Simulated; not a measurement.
# Re2O2Br2, r2SCAN: a self-consistent calculation at fixed positions

Program: an electronic-structure code (development build), plane waves with its own PAW datasets. The cell is a known structure type with other elements put in, at an estimated volume. It was generated, and needn't be a real material.

## Input

Lengths are in Å, energies in eV and positions fractional. Keys for the starting density, mixing and convergence are left out.

```yaml
crystal:
  lattice:
    - [3.584835, 0.0, 0.0]
    - [0.0, 3.584835, 0.0]
    - [0.0, 0.0, 7.322236]
  atoms:
    - { symbol: Re, position: [0.0, 0.5, 0.145] }
    - { symbol: Re, position: [0.5, 0.0, 0.855] }
    - { symbol: O, position: [0.0, 0.0, 0.0] }
    - { symbol: O, position: [0.5, 0.5, 0.0] }
    - { symbol: Br, position: [0.0, 0.5, 0.66] }
    - { symbol: Br, position: [0.5, 0.0, 0.34] }
kpoints:
  mp_grid: { grid: [5, 5, 3], shift: [0.5, 0.5, 0.0] }
magnetization:
  spin_polarized: false
scf:
  occupations: { method: fermi_dirac }
  lower_state_search: "off"
hamiltonian:
  pseudopotentials: { kind: paw }
  xc: r2scan
basis:
  ecutwfc: 500
```

## Result

- Free energy: -28478.5247 eV per cell, -4746.4208 eV per atom (its zero depends on the PAW datasets)
- Energy extrapolated to zero smearing: -28478.4390 eV per cell
- Valence electrons: 56
- k-points at the start of the run: 12
- Spin: not polarised

Electrons near each atom are the smooth valence density's integral over a sphere (radii in Å: Re 1.40, O 0.95, Br 1.40). The spheres may overlap, only waves up to 11 Å⁻¹ are summed, and the values aren't ionic charges.

| Atom | Electrons |
|---|---|
| Re 1 | 13.62 |
| Re 2 | 13.62 |
| O 3 | 5.80 |
| O 4 | 5.80 |
| Br 5 | 6.13 |
| Br 6 | 6.13 |

Long-wave Fourier components of the smooth valence density, as its integral over the cell times exp(-iG·r), in electrons:

| h k l | d, Å | Re | Im |
|---|---|---|---|
| 0 0 1 | 7.322 | 21.2 | 0.00 |
| 0 0 2 | 3.661 | 1.76 | 0.00 |
| 0 1 1 | 3.220 | 0.00 | 8.40 |
| 0 1 -1 | 3.220 | 0.00 | -8.40 |
| 1 0 1 | 3.220 | 0.00 | -8.40 |
| 1 0 -1 | 3.220 | 0.00 | 8.40 |
| 0 1 2 | 2.561 | 0.00 | 16.7 |
| 0 1 -2 | 2.561 | 0.00 | -16.7 |
| 1 0 2 | 2.561 | 0.00 | -16.7 |
| 1 0 -2 | 2.561 | 0.00 | 16.7 |
| 1 1 0 | 2.535 | -9.86 | 0.00 |
| 1 -1 0 | 2.535 | -9.86 | 0.00 |
| 0 0 3 | 2.441 | -0.70 | 0.00 |
| 1 1 1 | 2.395 | 1.46 | 0.00 |

This state isn't known to be the ground state.
